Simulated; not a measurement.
# Au2Br2, PBE: a self-consistent calculation at fixed positions

Program: an electronic-structure code (development build), plane waves with its own PAW datasets. The cell is a known structure type with other elements put in, at an estimated volume. It was generated, and needn't be a real material.

## Input

Lengths are in Å, energies in eV and positions fractional. Keys for the starting density, mixing and convergence are left out.

```yaml
crystal:
  lattice:
    - [5.409228, 0.0, 0.0]
    - [0.0, 6.54193, 0.0]
    - [0.032756, 0.0, 5.686532]
  atoms:
    - { symbol: Au, position: [0.0, 0.182, 0.25] }
    - { symbol: Au, position: [0.0, 0.818, 0.75] }
    - { symbol: Br, position: [0.5, 0.68, 0.25] }
    - { symbol: Br, position: [0.5, 0.32, 0.75] }
kpoints:
  mp_grid: { grid: [4, 3, 3], shift: [0.5, 0.0, 0.5] }
magnetization:
  spin_polarized: false
scf:
  occupations: { method: fermi_dirac }
  lower_state_search: "off"
hamiltonian:
  pseudopotentials: { kind: paw }
  xc: pbe
basis:
  ecutwfc: 420
```

## Result

- Free energy: -31859.4706 eV per cell, -7964.8677 eV per atom (its zero depends on the PAW datasets)
- Energy extrapolated to zero smearing: -31859.3883 eV per cell
- Valence electrons: 52
- k-points at the start of the run: 12
- Spin: not polarised

Electrons near each atom are the smooth valence density's integral over a sphere (radii in Å: Au 1.40, Br 1.40). The spheres may overlap, only waves up to 11 Å⁻¹ are summed, and the values aren't ionic charges.

| Atom | Electrons |
|---|---|
| Au 1 | 17.41 |
| Au 2 | 17.41 |
| Br 3 | 5.80 |
| Br 4 | 5.80 |

Long-wave Fourier components of the smooth valence density, as its integral over the cell times exp(-iG·r), in electrons:

| h k l | d, Å | Re | Im |
|---|---|---|---|
| 0 1 0 | 6.542 | 9.07 | 0.00 |
| 1 0 0 | 5.409 | 21.4 | 0.00 |
| 0 1 1 | 4.292 | -18.6 | 0.00 |
| 0 1 -1 | 4.292 | 18.6 | 0.00 |
| 1 1 0 | 4.169 | 15.8 | 0.00 |
| 1 -1 0 | 4.169 | 15.8 | 0.00 |
| 1 1 1 | 3.369 | -29.5 | 0.00 |
| 1 -1 1 | 3.369 | 29.5 | 0.00 |
| 1 1 -1 | 3.355 | 29.4 | 0.00 |
| 1 -1 -1 | 3.355 | -29.4 | 0.00 |
| 0 2 0 | 3.271 | -20.6 | 0.00 |
| 0 0 2 | 2.843 | -27.4 | 0.00 |
| 0 2 1 | 2.835 | -20.7 | 0.00 |
| 0 2 -1 | 2.835 | 20.7 | 0.00 |

This state isn't known to be the ground state.
